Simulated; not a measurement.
# La2Co2Mg4, PBE: a self-consistent calculation at fixed positions

Program: an electronic-structure code (development build), plane waves with its own PAW datasets. The cell is a known structure type with other elements put in, then strained and with its atoms displaced. It was generated, and needn't be a real material.

## Input

Lengths are in Å, energies in eV and positions fractional. Keys for the starting density, mixing and convergence are left out.

```yaml
crystal:
  lattice:
    - [4.381132, -0.019588, 0.019831]
    - [2.21444, -5.125511, 0.020281]
    - [-0.039224, 0.016821, -8.536015]
  atoms:
    - { symbol: La, position: [0.46881, 0.10339, 0.732615] }
    - { symbol: La, position: [0.575238, 0.868565, 0.243904] }
    - { symbol: Co, position: [0.712391, 0.547017, 0.742389] }
    - { symbol: Co, position: [0.261615, 0.462411, 0.256319] }
    - { symbol: Mg, position: [0.158337, 0.693761, 0.942019] }
    - { symbol: Mg, position: [0.847692, 0.298321, 0.455892] }
    - { symbol: Mg, position: [0.846941, 0.304203, 0.069134] }
    - { symbol: Mg, position: [0.15874, 0.660366, 0.541897] }
kpoints:
  mp_grid: { grid: [5, 4, 2], shift: [0.0, 0.0, 0.0] }
magnetization:
  spin_polarized: false
scf:
  occupations: { method: fermi_dirac }
  lower_state_search: "off"
hamiltonian:
  pseudopotentials: { kind: paw }
  xc: pbe
basis:
  ecutwfc: 420
```

## Result

- Free energy: -30448.0172 eV per cell, -3806.0022 eV per atom (its zero depends on the PAW datasets)
- Energy extrapolated to zero smearing: -30447.8868 eV per cell
- Valence electrons: 96
- k-points at the start of the run: 22
- Spin: not polarised

Electrons near each atom are the smooth valence density's integral over a sphere (radii in Å: La 1.40, Co 1.39, Mg 1.40). The spheres may overlap, only waves up to 11 Å⁻¹ are summed, and the values aren't ionic charges.

| Atom | Electrons |
|---|---|
| La 1 | 8.22 |
| La 2 | 8.23 |
| Co 3 | 16.41 |
| Co 4 | 16.43 |
| Mg 5 | 8.90 |
| Mg 6 | 8.96 |
| Mg 7 | 8.92 |
| Mg 8 | 9.01 |

Long-wave Fourier components of the smooth valence density, as its integral over the cell times exp(-iG·r), in electrons:

| h k l | d, Å | Re | Im |
|---|---|---|---|
| 0 0 1 | 8.536 | -2.93 | -0.80 |
| 0 1 0 | 5.115 | -31.6 | 0.90 |
| 0 1 -1 | 4.396 | 11.3 | 0.91 |
| 0 1 1 | 4.380 | -6.65 | 2.23 |
| 0 0 2 | 4.268 | -16.3 | -2.74 |
| 1 1 0 | 4.040 | 3.52 | 1.21 |
| 1 0 0 | 4.014 | 2.35 | 0.86 |
| 1 1 -1 | 3.666 | -13.7 | -1.99 |
| 1 0 -1 | 3.642 | 15.5 | 3.18 |
| 1 1 1 | 3.638 | 16.1 | -0.01 |
| 1 0 1 | 3.623 | -15.1 | -3.19 |
| 0 1 -2 | 3.284 | 12.7 | -1.53 |
| 0 1 2 | 3.271 | 7.11 | -1.15 |
| 1 1 -2 | 2.949 | 25.6 | -0.27 |

This state isn't known to be the ground state.
